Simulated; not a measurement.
# Ag2P2Eu2, PBE: a self-consistent calculation at fixed positions

Program: an electronic-structure code (development build), plane waves with its own PAW datasets. The cell is strained, with displaced atoms. It was generated, and needn't be a real material.

## Input

Lengths are in Å, energies in eV and positions fractional. Keys for the starting density, mixing and convergence are left out.

```yaml
crystal:
  lattice:
    - [2.222735, 3.709027, -0.131324]
    - [-2.222066, 3.708641, -0.11155]
    - [-0.03625, -0.257061, 7.995406]
  atoms:
    - { symbol: Ag, position: [0.325955, 0.303799, 0.75809] }
    - { symbol: Ag, position: [0.673078, 0.701529, 0.273659] }
    - { symbol: P, position: [0.331194, 0.371837, 0.24694] }
    - { symbol: P, position: [0.681699, 0.674662, 0.725191] }
    - { symbol: Eu, position: [0.95436, 0.029563, 0.988749] }
    - { symbol: Eu, position: [0.001251, 0.983023, 0.489572] }
kpoints:
  mp_grid: { grid: [5, 5, 3], shift: [0.0, 0.0, 0.0] }
magnetization:
  spin_polarized: true
scf:
  occupations: { method: tetrahedron }
hamiltonian:
  pseudopotentials: { kind: paw }
  xc: pbe
basis:
  ecutwfc: 420
```

## Result

- Free energy: -34229.6419 eV per cell, -5704.9403 eV per atom (its zero depends on the PAW datasets)
- Valence electrons: 82
- k-points at the start of the run: 38
- Spin: collinear
- Total spin moment of the cell: about 14.0 μB

Electrons near each atom are the smooth valence density's integral over a sphere (radii in Å: Ag 1.40, P 1.39, Eu 1.40). The spheres may overlap, only waves up to 11 Å⁻¹ are summed, and the values aren't ionic charges. The spin moments are the program's own, from other spheres that don't overlap.

| Atom | Electrons | Spin moment, μB |
|---|---|---|
| Ag 1 | 18.26 | 0.01 |
| Ag 2 | 18.27 | 0.00 |
| P 3 | 4.57 | -0.05 |
| P 4 | 4.59 | -0.05 |
| Eu 5 | 14.80 | 6.76 |
| Eu 6 | 14.86 | 6.67 |

Long-wave Fourier components of the smooth valence density, as its integral over the cell times exp(-iG·r), in electrons:

| h k l | d, Å | Re | Im |
|---|---|---|---|
| 0 0 1 | 7.982 | -2.35 | 0.20 |
| 0 0 2 | 3.991 | -10.9 | 8.16 |
| 0 1 0 | 3.812 | 10.6 | -0.28 |
| 1 0 0 | 3.811 | 6.82 | 3.27 |
| 1 1 0 | 3.703 | 0.31 | 3.05 |
| 1 0 -1 | 3.495 | -19.7 | 0.10 |
| 0 1 -1 | 3.474 | -22.1 | -6.37 |
| 1 1 -1 | 3.446 | 16.7 | 2.87 |
| 0 1 1 | 3.406 | 22.7 | -5.97 |
| 1 0 1 | 3.385 | 20.1 | 0.53 |
| 1 1 1 | 3.279 | -14.2 | 1.78 |
| 1 0 -2 | 2.814 | 32.0 | 2.45 |
| 1 1 -2 | 2.807 | 34.6 | 1.46 |
| 0 1 -2 | 2.792 | 28.6 | -1.85 |

This state isn't known to be the ground state.
